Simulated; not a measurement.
# Ge4Ce2Ni2, PBE: a self-consistent calculation at fixed positions

Program: an electronic-structure code (development build), plane waves with its own PAW datasets. The cell is strained, with displaced atoms. It was generated, and needn't be a real material.

## Input

Lengths are in Å, energies in eV and positions fractional. Keys for the starting density, mixing and convergence are left out.

```yaml
crystal:
  lattice:
    - [4.351193, -0.005022, 0.004521]
    - [2.185521, -8.64365, 0.04021]
    - [-0.00448, 0.019028, -4.231385]
  atoms:
    - { symbol: Ge, position: [0.407702, 0.070724, 0.758699] }
    - { symbol: Ge, position: [0.518746, 0.889709, 0.238718] }
    - { symbol: Ce, position: [0.048368, 0.807958, 0.762475] }
    - { symbol: Ce, position: [0.948139, 0.178195, 0.225505] }
    - { symbol: Ge, position: [0.71208, 0.528514, 0.76362] }
    - { symbol: Ge, position: [0.217291, 0.518164, 0.206144] }
    - { symbol: Ni, position: [0.297206, 0.359963, 0.713888] }
    - { symbol: Ni, position: [0.699092, 0.653706, 0.261457] }
kpoints:
  mp_grid: { grid: [4, 2, 4], shift: [0.5, 0.0, 0.5] }
magnetization:
  spin_polarized: false
scf:
  occupations: { method: fermi_dirac }
  lower_state_search: "off"
hamiltonian:
  pseudopotentials: { kind: paw }
  xc: pbe
basis:
  ecutwfc: 420
```

## Result

- Free energy: -42014.6069 eV per cell, -5251.8259 eV per atom (its zero depends on the PAW datasets)
- Energy extrapolated to zero smearing: -42014.3734 eV per cell
- Valence electrons: 116
- k-points at the start of the run: 16
- Spin: not polarised

Electrons near each atom are the smooth valence density's integral over a sphere (radii in Å: Ge 1.40, Ce 1.40, Ni 1.38). The spheres may overlap, only waves up to 11 Å⁻¹ are summed, and the values aren't ionic charges.

| Atom | Electrons |
|---|---|
| Ge 1 | 13.14 |
| Ge 2 | 13.40 |
| Ce 3 | 9.40 |
| Ce 4 | 9.30 |
| Ge 5 | 13.01 |
| Ge 6 | 13.03 |
| Ni 7 | 17.61 |
| Ni 8 | 18.21 |

Long-wave Fourier components of the smooth valence density, as its integral over the cell times exp(-iG·r), in electrons:

| h k l | d, Å | Re | Im |
|---|---|---|---|
| 0 1 0 | 8.641 | -16.6 | 7.92 |
| 0 2 0 | 4.320 | 12.8 | -4.36 |
| 0 0 1 | 4.231 | 2.56 | 0.14 |
| 1 1 0 | 4.222 | -29.7 | -6.67 |
| 1 0 0 | 4.217 | -17.0 | -4.99 |
| 0 1 -1 | 3.813 | -22.3 | 2.13 |
| 0 1 1 | 3.787 | 23.7 | 1.98 |
| 1 2 0 | 3.476 | 12.1 | -9.54 |
| 1 -1 0 | 3.468 | 16.9 | 0.41 |
| 0 2 -1 | 3.037 | 18.1 | -9.10 |
| 0 2 1 | 3.010 | -10.0 | 2.97 |
| 1 1 -1 | 2.995 | 15.4 | -1.14 |
| 1 0 1 | 2.987 | 17.7 | -2.09 |
| 1 0 -1 | 2.987 | -14.8 | 2.30 |

This state isn't known to be the ground state.
